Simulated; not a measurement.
# Se3Pb7, r2SCAN: a self-consistent calculation at fixed positions

Program: an electronic-structure code (development build), plane waves with its own PAW datasets. The cell is a known structure type with other elements put in, at an estimated volume. It was generated, and needn't be a real material.

## Input

Lengths are in Å, energies in eV and positions fractional. Keys for the starting density, mixing and convergence are left out.

```yaml
crystal:
  lattice:
    - [4.736284, 0.0, 0.0]
    - [2.368142, -13.506456, 0.0]
    - [0.0, 0.0, -4.828081]
  atoms:
    - { symbol: Se, position: [0.0, 0.0, 0.0] }
    - { symbol: Se, position: [0.1833, 0.6334, 0.0] }
    - { symbol: Se, position: [0.8167, 0.3666, 0.0] }
    - { symbol: Pb, position: [0.5, 0.0, 0.5] }
    - { symbol: Pb, position: [0.4047, 0.1906, 0.0] }
    - { symbol: Pb, position: [0.5953, 0.8094, 0.0] }
    - { symbol: Pb, position: [0.0969, 0.8062, 0.5] }
    - { symbol: Pb, position: [0.9031, 0.1938, 0.5] }
    - { symbol: Pb, position: [0.2869, 0.4262, 0.5] }
    - { symbol: Pb, position: [0.7131, 0.5738, 0.5] }
kpoints:
  mp_grid: { grid: [4, 2, 4], shift: [0.0, 0.0, 0.5] }
magnetization:
  spin_polarized: false
scf:
  occupations: { method: gaussian, width: 0.0409 }
  lower_state_search: "off"
hamiltonian:
  pseudopotentials: { kind: paw }
  xc: r2scan
basis:
  ecutwfc: 500
```

## Result

- Free energy: -99881.0168 eV per cell, -9988.1017 eV per atom (its zero depends on the PAW datasets)
- Energy extrapolated to zero smearing: -99881.0143 eV per cell
- Valence electrons: 146
- k-points at the start of the run: 12
- Spin: not polarised

Electrons near each atom are the smooth valence density's integral over a sphere (radii in Å: Se 1.40, Pb 1.40). The spheres may overlap, only waves up to 11 Å⁻¹ are summed, and the values aren't ionic charges.

| Atom | Electrons |
|---|---|
| Se 1 | 14.85 |
| Se 2 | 14.82 |
| Se 3 | 14.82 |
| Pb 4 | 11.90 |
| Pb 5 | 11.90 |
| Pb 6 | 11.90 |
| Pb 7 | 11.90 |
| Pb 8 | 11.90 |
| Pb 9 | 11.89 |
| Pb 10 | 11.89 |

Long-wave Fourier components of the smooth valence density, as its integral over the cell times exp(-iG·r), in electrons:

| h k l | d, Å | Re | Im |
|---|---|---|---|
| 0 1 0 | 13.507 | 3.21 | 0.00 |
| 0 2 0 | 6.753 | 2.06 | 0.00 |
| 0 0 1 | 4.828 | 8.98 | 0.00 |
| 1 0 0 | 4.665 | 9.10 | 0.00 |
| 1 1 0 | 4.665 | 9.10 | 0.00 |
| 0 1 1 | 4.546 | 3.91 | 0.00 |
| 0 1 -1 | 4.546 | 3.91 | 0.00 |
| 0 3 0 | 4.502 | 5.15 | 0.00 |
| 1 2 0 | 4.192 | -9.56 | 0.00 |
| 1 -1 0 | 4.192 | -9.57 | 0.00 |
| 0 2 1 | 3.928 | -10.1 | 0.00 |
| 0 2 -1 | 3.928 | -10.1 | 0.00 |
| 1 3 0 | 3.562 | 8.29 | 0.00 |
| 1 -2 0 | 3.562 | 8.31 | 0.00 |

This state isn't known to be the ground state.
